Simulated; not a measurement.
# BaCo2Se2O8, a composed functional: a self-consistent calculation at fixed positions

Program: an electronic-structure code (development build), plane waves with its own PAW datasets. The cell is a slab in vacuum. It was generated, and needn't be a real material.

## Input

Lengths are in Å, energies in eV and positions fractional. Keys for the starting density, mixing and convergence are left out.

```yaml
crystal:
  lattice:
    - [4.86495, 0.0, 0.0]
    - [2.232801, -7.886445, 0.0]
    - [0.0, 0.0, 20.71533049]
  atoms:
    - { symbol: Ba, position: [0.511983, 0.893328, 0.58967587] }
    - { symbol: Co, position: [0.78414, 0.495273, 0.41897747] }
    - { symbol: Co, position: [0.77762, 0.40461, 0.55449975] }
    - { symbol: Se, position: [0.382829, 0.235992, 0.47444338] }
    - { symbol: Se, position: [0.160139, 0.665452, 0.4997864] }
    - { symbol: O, position: [0.496501, 0.036701, 0.45808932] }
    - { symbol: O, position: [0.053798, 0.871564, 0.51786761] }
    - { symbol: O, position: [0.531497, 0.333466, 0.41032413] }
    - { symbol: O, position: [0.501876, 0.253642, 0.54631539] }
    - { symbol: O, position: [0.048544, 0.290784, 0.47300861] }
    - { symbol: O, position: [0.040883, 0.547619, 0.5621785] }
    - { symbol: O, position: [0.055797, 0.644561, 0.4279862] }
    - { symbol: O, position: [0.518325, 0.598733, 0.49792002] }
kpoints:
  mp_grid: { grid: [4, 3, 1], shift: [0.0, 0.0, 0.0] }
magnetization:
  spin_polarized: false
scf:
  occupations: { method: fermi_dirac }
  lower_state_search: "off"
hamiltonian:
  pseudopotentials: { kind: paw }
  xc:
    exchange: { pbe: { weight: 1.0, kappa: 0.83, mu: 0.2409 } }
    correlation: lda
efield:
  axis: 3
  dipole_correction: true
basis:
  ecutwfc: 420
```

## Result

- Free energy: -32001.9806 eV per cell, -2461.6908 eV per atom (its zero depends on the PAW datasets)
- Energy extrapolated to zero smearing: -32001.7359 eV per cell
- Valence electrons: 124
- k-points at the start of the run: 7
- Spin: not polarised

Electrons near each atom are the smooth valence density's integral over a sphere (radii in Å: Ba 1.40, Co 1.39, Se 1.40, O 0.95). The spheres may overlap, only waves up to 11 Å⁻¹ are summed, and the values aren't ionic charges.

| Atom | Electrons |
|---|---|
| Ba 1 | 7.28 |
| Co 2 | 16.31 |
| Co 3 | 16.46 |
| Se 4 | 18.41 |
| Se 5 | 17.83 |
| O 6 | 5.81 |
| O 7 | 5.76 |
| O 8 | 5.63 |
| O 9 | 5.87 |
| O 10 | 5.94 |
| O 11 | 5.68 |
| O 12 | 5.86 |
| O 13 | 5.82 |

Long-wave Fourier components of the smooth valence density, as its integral over the cell times exp(-iG·r), in electrons:

| h k l | d, Å | Re | Im |
|---|---|---|---|
| 0 0 1 | 20.715 | -115 | -3.87 |
| 0 0 2 | 10.358 | 92.5 | 6.92 |
| 0 1 0 | 7.886 | -37.8 | -10.5 |
| 0 1 1 | 7.370 | 31.3 | 16.3 |
| 0 1 -1 | 7.370 | 38.1 | 3.56 |
| 0 0 3 | 6.905 | -61.8 | -8.10 |
| 0 1 2 | 6.275 | -20.6 | -17.7 |
| 0 1 -2 | 6.275 | -31.7 | 1.52 |
| 0 1 3 | 5.195 | 8.30 | 13.1 |
| 0 1 -3 | 5.195 | 19.8 | -3.02 |
| 0 0 4 | 5.179 | 31.1 | 6.76 |
| 1 0 0 | 4.681 | -3.84 | 4.66 |
| 1 1 0 | 4.615 | -6.81 | 2.19 |
| 1 0 1 | 4.566 | 3.64 | -2.22 |

This state isn't known to be the ground state.
